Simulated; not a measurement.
# Yb4Si12, PBE: a self-consistent calculation at fixed positions

Program: an electronic-structure code (development build), plane waves with its own PAW datasets. The cell is disordered. It was generated, and needn't be a real material.

## Input

Lengths are in Å, energies in eV and positions fractional. Keys for the starting density, mixing and convergence are left out.

```yaml
crystal:
  lattice:
    - [5.728344, -0.863919, -0.481056]
    - [-0.802215, 6.533193, -0.035233]
    - [-0.108065, 0.254854, 8.517237]
  atoms:
    - { symbol: Yb, position: [0.41827, 0.676538, 0.61108] }
    - { symbol: Yb, position: [0.650735, 0.109321, 0.033135] }
    - { symbol: Yb, position: [0.854764, 0.449815, 0.620502] }
    - { symbol: Yb, position: [0.200865, 0.318729, 0.921547] }
    - { symbol: Si, position: [0.244973, 0.914727, 0.821482] }
    - { symbol: Si, position: [0.744498, 0.664243, 0.17303] }
    - { symbol: Si, position: [0.832134, 0.888797, 0.806364] }
    - { symbol: Si, position: [0.367314, 0.899423, 0.324581] }
    - { symbol: Si, position: [0.430228, 0.125308, 0.54974] }
    - { symbol: Si, position: [0.695689, 0.540422, 0.910364] }
    - { symbol: Si, position: [0.039104, 0.994929, 0.200482] }
    - { symbol: Si, position: [0.032758, 0.091001, 0.600695] }
    - { symbol: Si, position: [0.766227, 0.882899, 0.399725] }
    - { symbol: Si, position: [0.092159, 0.300423, 0.362648] }
    - { symbol: Si, position: [0.095538, 0.688696, 0.037117] }
    - { symbol: Si, position: [0.513265, 0.440995, 0.353544] }
kpoints:
  mp_grid: { grid: [3, 3, 2], shift: [0.0, 0.0, 0.5] }
magnetization:
  spin_polarized: false
scf:
  occupations: { method: fermi_dirac }
  lower_state_search: "off"
hamiltonian:
  pseudopotentials: { kind: paw }
  xc: pbe
basis:
  ecutwfc: 420
```

## Result

- Free energy: -62806.7457 eV per cell, -3925.4216 eV per atom (its zero depends on the PAW datasets)
- Energy extrapolated to zero smearing: -62806.5240 eV per cell
- Valence electrons: 144
- k-points at the start of the run: 9
- Spin: not polarised

Electrons near each atom are the smooth valence density's integral over a sphere (radii in Å: Yb 1.40, Si 1.40). The spheres may overlap, only waves up to 11 Å⁻¹ are summed, and the values aren't ionic charges.

| Atom | Electrons |
|---|---|
| Yb 1 | 22.21 |
| Yb 2 | 22.10 |
| Yb 3 | 22.17 |
| Yb 4 | 22.11 |
| Si 5 | 3.53 |
| Si 6 | 3.62 |
| Si 7 | 3.55 |
| Si 8 | 3.47 |
| Si 9 | 3.42 |
| Si 10 | 3.57 |
| Si 11 | 3.70 |
| Si 12 | 3.70 |
| Si 13 | 3.55 |
| Si 14 | 3.36 |
| Si 15 | 3.42 |
| Si 16 | 3.37 |

Long-wave Fourier components of the smooth valence density, as its integral over the cell times exp(-iG·r), in electrons:

| h k l | d, Å | Re | Im |
|---|---|---|---|
| 0 0 1 | 8.479 | 5.17 | 29.8 |
| 0 1 0 | 6.343 | -14.5 | -14.9 |
| 1 0 0 | 5.576 | -7.77 | 3.80 |
| 0 1 -1 | 5.081 | 24.5 | -6.83 |
| 0 1 1 | 5.077 | 23.3 | -54.2 |
| 1 -1 0 | 4.881 | -13.6 | 22.1 |
| 1 0 -1 | 4.879 | -5.96 | -5.72 |
| 1 0 1 | 4.466 | 9.00 | 0.20 |
| 1 -1 -1 | 4.392 | 13.5 | 7.85 |
| 0 0 2 | 4.240 | 30.6 | -24.2 |
| 1 -1 1 | 4.085 | -3.39 | 2.68 |
| 1 1 0 | 3.725 | -7.83 | -9.83 |
| 1 0 -2 | 3.543 | -34.3 | -7.20 |
| 0 1 -2 | 3.526 | -14.4 | -30.3 |

This state isn't known to be the ground state.
